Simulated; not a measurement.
# O6KRb2P, r2SCAN: a self-consistent calculation at fixed positions

Program: an electronic-structure code (development build), plane waves with its own PAW datasets. The cell is a known structure type with other elements put in, then strained and with its atoms displaced. It was generated, and needn't be a real material.

## Input

Lengths are in Å, energies in eV and positions fractional. Keys for the starting density, mixing and convergence are left out.

```yaml
crystal:
  lattice:
    - [-0.036977, 4.275719, 4.273531]
    - [4.267204, -0.037378, 4.273932]
    - [4.349058, 4.357974, -0.119232]
  atoms:
    - { symbol: O, position: [0.75941, 0.233302, 0.230944] }
    - { symbol: O, position: [0.233552, 0.775635, 0.231745] }
    - { symbol: O, position: [0.232427, 0.768849, 0.766914] }
    - { symbol: O, position: [0.762635, 0.237901, 0.763183] }
    - { symbol: O, position: [0.236535, 0.229109, 0.763757] }
    - { symbol: O, position: [0.762676, 0.762679, 0.246543] }
    - { symbol: K, position: [0.501177, 0.488228, 0.499759] }
    - { symbol: Rb, position: [0.251765, 0.247596, 0.247304] }
    - { symbol: Rb, position: [0.75867, 0.737546, 0.755181] }
    - { symbol: P, position: [0.991753, 0.998758, 0.001172] }
kpoints:
  mp_grid: { grid: [4, 4, 4], shift: [0.5, 0.5, 0.0] }
magnetization:
  spin_polarized: false
scf:
  occupations: { method: fermi_dirac }
  lower_state_search: "off"
hamiltonian:
  pseudopotentials: { kind: paw }
  xc: r2scan
basis:
  ecutwfc: 500
```

## Result

- Free energy: -12258.9582 eV per cell, -1225.8958 eV per atom (its zero depends on the PAW datasets)
- Energy extrapolated to zero smearing: -12258.7202 eV per cell
- Valence electrons: 68
- k-points at the start of the run: 32
- Spin: not polarised

Electrons near each atom are the smooth valence density's integral over a sphere (radii in Å: O 0.95, K 1.40, Rb 1.40, P 1.39). The spheres may overlap, only waves up to 11 Å⁻¹ are summed, and the values aren't ionic charges.

| Atom | Electrons |
|---|---|
| O 1 | 5.42 |
| O 2 | 5.40 |
| O 3 | 5.41 |
| O 4 | 5.42 |
| O 5 | 5.40 |
| O 6 | 5.41 |
| K 7 | 8.21 |
| Rb 8 | 7.48 |
| Rb 9 | 7.48 |
| P 10 | 4.66 |

Long-wave Fourier components of the smooth valence density, as its integral over the cell times exp(-iG·r), in electrons:

| h k l | d, Å | Re | Im |
|---|---|---|---|
| 0 0 1 | 5.111 | -0.74 | -0.03 |
| 0 1 0 | 4.984 | -0.70 | -0.55 |
| 1 0 0 | 4.984 | -0.88 | 0.25 |
| 1 1 1 | 4.927 | -0.40 | -0.29 |
| 1 0 1 | 4.334 | 7.99 | 0.30 |
| 1 1 0 | 4.331 | 7.96 | 0.01 |
| 0 1 1 | 4.325 | 8.03 | -0.32 |
| 0 1 -1 | 3.106 | 6.82 | 0.75 |
| 1 0 -1 | 3.103 | 6.75 | -0.68 |
| 1 1 2 | 3.077 | 6.74 | -0.20 |
| 1 -1 0 | 3.047 | 6.56 | -1.99 |
| 2 1 1 | 3.022 | 6.41 | 0.74 |
| 1 2 1 | 3.020 | 6.55 | 0.40 |
| 1 1 -1 | 2.654 | -3.91 | -0.39 |

This state isn't known to be the ground state.
